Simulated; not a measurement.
# Co2F4, r2SCAN +U: a self-consistent calculation at fixed positions

Program: an electronic-structure code (development build), plane waves with its own PAW datasets. The cell is a known structure type with other elements put in, at an estimated volume. It was generated, and needn't be a real material.

## Input

Lengths are in Å, energies in eV and positions fractional. Keys for the starting density, mixing and convergence are left out.

```yaml
crystal:
  lattice:
    - [4.76410405, 0.0, 0.0]
    - [0.0, 4.76410405, 0.0]
    - [0.0, 0.0, 3.13169179]
  atoms:
    - { symbol: Co, position: [0.0, 0.0, 0.0], spin: 3.0 }
    - { symbol: Co, position: [0.5, 0.5, 0.5], spin: -3.0 }
    - { symbol: F, position: [0.304, 0.304, 0.0] }
    - { symbol: F, position: [0.696, 0.696, 0.0] }
    - { symbol: F, position: [0.804, 0.196, 0.5] }
    - { symbol: F, position: [0.196, 0.804, 0.5] }
kpoints:
  mp_grid: { grid: [4, 4, 6], shift: [0.0, 0.0, 0.5] }
magnetization:
  spin_polarized: true
scf:
  occupations: { method: fermi_dirac, width: 0.0366 }
hamiltonian:
  pseudopotentials: { kind: paw }
  xc: r2scan
  hubbard:
    projectors: all-electron-ortho-atomic
    sites: [{ species: Co, l: d, u_eff: 6.88 }]
basis:
  ecutwfc: 500
```

## Result

- Free energy: -13502.6999 eV per cell, -2250.4500 eV per atom (its zero depends on the PAW datasets)
- Energy extrapolated to zero smearing: -13502.6999 eV per cell
- Valence electrons: 62
- k-points at the start of the run: 21
- Spin: collinear
- Total spin moment of the cell: about 0.0 μB

Electrons near each atom are the smooth valence density's integral over a sphere (radii in Å: Co 1.39, F 0.96). The spheres may overlap, only waves up to 11 Å⁻¹ are summed, and the values aren't ionic charges. The spin moments are the program's own, from other spheres that don't overlap.

| Atom | Electrons | Spin moment, μB |
|---|---|---|
| Co 1 | 16.33 | 2.69 |
| Co 2 | 16.33 | -2.69 |
| F 3 | 6.80 | -0.01 |
| F 4 | 6.80 | -0.01 |
| F 5 | 6.80 | 0.01 |
| F 6 | 6.80 | 0.01 |

Long-wave Fourier components of the smooth valence density, as its integral over the cell times exp(-iG·r), in electrons:

| h k l | d, Å | Re | Im |
|---|---|---|---|
| 1 1 0 | 3.369 | 28.6 | 0.00 |
| 1 -1 0 | 3.369 | 28.6 | 0.00 |
| 0 1 1 | 2.617 | 16.3 | 0.00 |
| 0 1 -1 | 2.617 | 16.3 | 0.00 |
| 1 0 1 | 2.617 | 16.3 | 0.00 |
| 1 0 -1 | 2.617 | 16.3 | 0.00 |
| 0 2 0 | 2.382 | 7.16 | 0.00 |
| 2 0 0 | 2.382 | 7.16 | 0.00 |
| 1 1 1 | 2.294 | -16.3 | 0.00 |
| 1 1 -1 | 2.294 | -16.3 | 0.00 |
| 1 -1 1 | 2.294 | 16.3 | 0.00 |
| 1 -1 -1 | 2.294 | 16.3 | 0.00 |
| 1 2 0 | 2.131 | 10.2 | 0.00 |
| 1 -2 0 | 2.131 | -10.2 | 0.00 |

This state isn't known to be the ground state.
